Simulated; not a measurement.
# Cl2O4H4Nd2AsNa3, r2SCAN: a self-consistent calculation at fixed positions

Program: an electronic-structure code (development build), plane waves with its own PAW datasets. The cell is a stack of two films. It was generated, and needn't be a real material.

## Input

Lengths are in Å, energies in eV and positions fractional. Keys for the starting density, mixing and convergence are left out.

```yaml
crystal:
  lattice:
    - [6.42362, -0.002269, -0.000322]
    - [-0.001514, 4.287457, -0.000221]
    - [-0.000444, -0.000456, 8.851247]
  atoms:
    - { symbol: Cl, position: [0.773541, 0.003659, 0.045559] }
    - { symbol: Cl, position: [0.228163, 0.511176, 0.118266] }
    - { symbol: O, position: [0.777705, 0.011788, 0.473023] }
    - { symbol: O, position: [0.789901, 0.511273, 0.277133] }
    - { symbol: H, position: [0.859666, 0.007552, 0.546932] }
    - { symbol: H, position: [0.714283, 0.511434, 0.198366] }
    - { symbol: Nd, position: [0.534624, 0.511608, 0.451434] }
    - { symbol: Nd, position: [0.034365, 0.007681, 0.292762] }
    - { symbol: O, position: [0.420135, 0.007015, 0.325762] }
    - { symbol: O, position: [0.142217, 0.504624, 0.425587] }
    - { symbol: H, position: [0.509932, 0.011961, 0.239456] }
    - { symbol: H, position: [0.061911, 0.508713, 0.508132] }
    - { symbol: As, position: [0.968648, 0.558327, 0.781171] }
    - { symbol: Na, position: [0.46087, 0.555741, 0.781241] }
    - { symbol: Na, position: [0.212038, 0.051844, 0.77803] }
    - { symbol: Na, position: [0.712369, 0.056723, 0.779104] }
kpoints:
  mp_grid: { grid: [3, 4, 2], shift: [0.5, 0.0, 0.5] }
magnetization:
  spin_polarized: false
scf:
  occupations: { method: fermi_dirac }
  lower_state_search: standard
hamiltonian:
  pseudopotentials: { kind: paw }
  xc: r2scan
basis:
  ecutwfc: 500
```

## Result

- Free energy: -28530.9227 eV per cell, -1783.1827 eV per atom (its zero depends on the PAW datasets)
- Energy extrapolated to zero smearing: -28530.4854 eV per cell
- Valence electrons: 112
- k-points at the start of the run: 12
- Spin: not polarised

Electrons near each atom are the smooth valence density's integral over a sphere (radii in Å: Cl 1.28, O 0.95, H 0.66, Nd 1.40, As 1.40, Na 1.40). The spheres may overlap, only waves up to 11 Å⁻¹ are summed, and the values aren't ionic charges.

| Atom | Electrons |
|---|---|
| Cl 1 | 6.28 |
| Cl 2 | 6.24 |
| O 3 | 6.01 |
| O 4 | 6.01 |
| H 5 | 1.48 |
| H 6 | 1.43 |
| Nd 7 | 11.45 |
| Nd 8 | 11.39 |
| O 9 | 5.89 |
| O 10 | 5.94 |
| H 11 | 1.08 |
| H 12 | 1.28 |
| As 13 | 13.99 |
| Na 14 | 8.35 |
| Na 15 | 8.45 |
| Na 16 | 8.57 |

Long-wave Fourier components of the smooth valence density, as its integral over the cell times exp(-iG·r), in electrons:

| h k l | d, Å | Re | Im |
|---|---|---|---|
| 0 0 1 | 8.851 | -12.8 | 0.96 |
| 1 0 0 | 6.424 | 8.71 | 5.93 |
| 1 0 -1 | 5.199 | 7.93 | -1.49 |
| 1 0 1 | 5.199 | 4.20 | -1.23 |
| 0 0 2 | 4.426 | -28.1 | 26.3 |
| 0 1 0 | 4.287 | -4.44 | 2.30 |
| 0 1 -1 | 3.859 | 5.38 | 5.95 |
| 0 1 1 | 3.858 | 2.17 | -5.21 |
| 1 0 -2 | 3.645 | -11.0 | 4.84 |
| 1 0 2 | 3.644 | -10.9 | 4.46 |
| 1 -1 0 | 3.567 | 2.79 | 5.50 |
| 1 1 0 | 3.565 | 3.25 | 7.68 |
| 1 -1 1 | 3.309 | -5.95 | -4.88 |
| 1 -1 -1 | 3.309 | -4.19 | 6.66 |

This state isn't known to be the ground state.
